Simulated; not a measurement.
# B2P2, a composed functional: a self-consistent calculation at fixed positions

Program: an electronic-structure code (development build), plane waves with its own PAW datasets. The cell is strained, with displaced atoms. It was generated, and needn't be a real material.

## Input

Lengths are in Å, energies in eV and positions fractional. Keys for the starting density, mixing and convergence are left out.

```yaml
crystal:
  lattice:
    - [-2.242309, 4.491633, 2.245256]
    - [2.247575, 0.002449, 2.245624]
    - [2.247188, 2.246838, 0.002836]
  atoms:
    - { symbol: B, position: [0.987293, 0.985418, 0.977113] }
    - { symbol: B, position: [0.498528, 0.471909, 0.955489] }
    - { symbol: P, position: [0.107074, 0.35574, 0.232965] }
    - { symbol: P, position: [0.627496, 0.832534, 0.283513] }
kpoints:
  mp_grid: { grid: [2, 5, 5], shift: [0, 0, 0] }
magnetization:
  spin_polarized: false
scf:
  occupations: { method: fermi_dirac, width: 0.0476 }
hamiltonian:
  pseudopotentials: { kind: paw }
  xc:
    exchange: pbe
    correlation: pbe
    exx: [{ coeff: 0.23, omega: 1.081 }, { coeff: 0.137 }]
basis:
  ecutwfc: 420
```

## Result

The hybrid ran on the mesh above. Its free energy and density were then corrected to a 4×7×7 mesh, by adding the change that a PBE run showed between the two meshes.

- Free energy: -1825.3989 eV per cell, -456.3497 eV per atom (its zero depends on the PAW datasets)
- Valence electrons: 16
- k-points at the start of the run: 26
- Spin: not polarised

Electrons near each atom are the smooth valence density's integral over a sphere (radii in Å: B 1.15, P 1.39). The spheres may overlap, only waves up to 11 Å⁻¹ are summed, and the values aren't ionic charges.

| Atom | Electrons |
|---|---|
| B 1 | 3.49 |
| B 2 | 3.35 |
| P 3 | 5.24 |
| P 4 | 5.41 |

Long-wave Fourier components of the smooth valence density, as its integral over the cell times exp(-iG·r), in electrons:

| h k l | d, Å | Re | Im |
|---|---|---|---|
| 1 0 0 | 5.183 | 0.27 | 0.50 |
| 0 1 1 | 2.711 | -0.01 | -0.44 |
| 1 0 1 | 2.708 | 0.48 | -0.50 |
| 0 1 0 | 2.707 | -0.12 | 0.03 |
| 1 1 1 | 2.596 | 1.69 | 3.28 |
| 1 -1 0 | 2.592 | 2.69 | 2.22 |
| 2 0 0 | 2.592 | 2.58 | -2.24 |
| 0 0 1 | 2.591 | 2.21 | -1.97 |
| 1 -1 -1 | 2.246 | 0.05 | -0.33 |
| 2 0 1 | 2.246 | 0.12 | 0.41 |
| 1 1 0 | 2.244 | 0.15 | -0.08 |
| 2 1 1 | 2.062 | -0.14 | 0.08 |
| 2 -1 0 | 2.060 | -0.09 | 0.31 |
| 1 0 -1 | 2.059 | 0.13 | 0.12 |

This state isn't known to be the ground state.
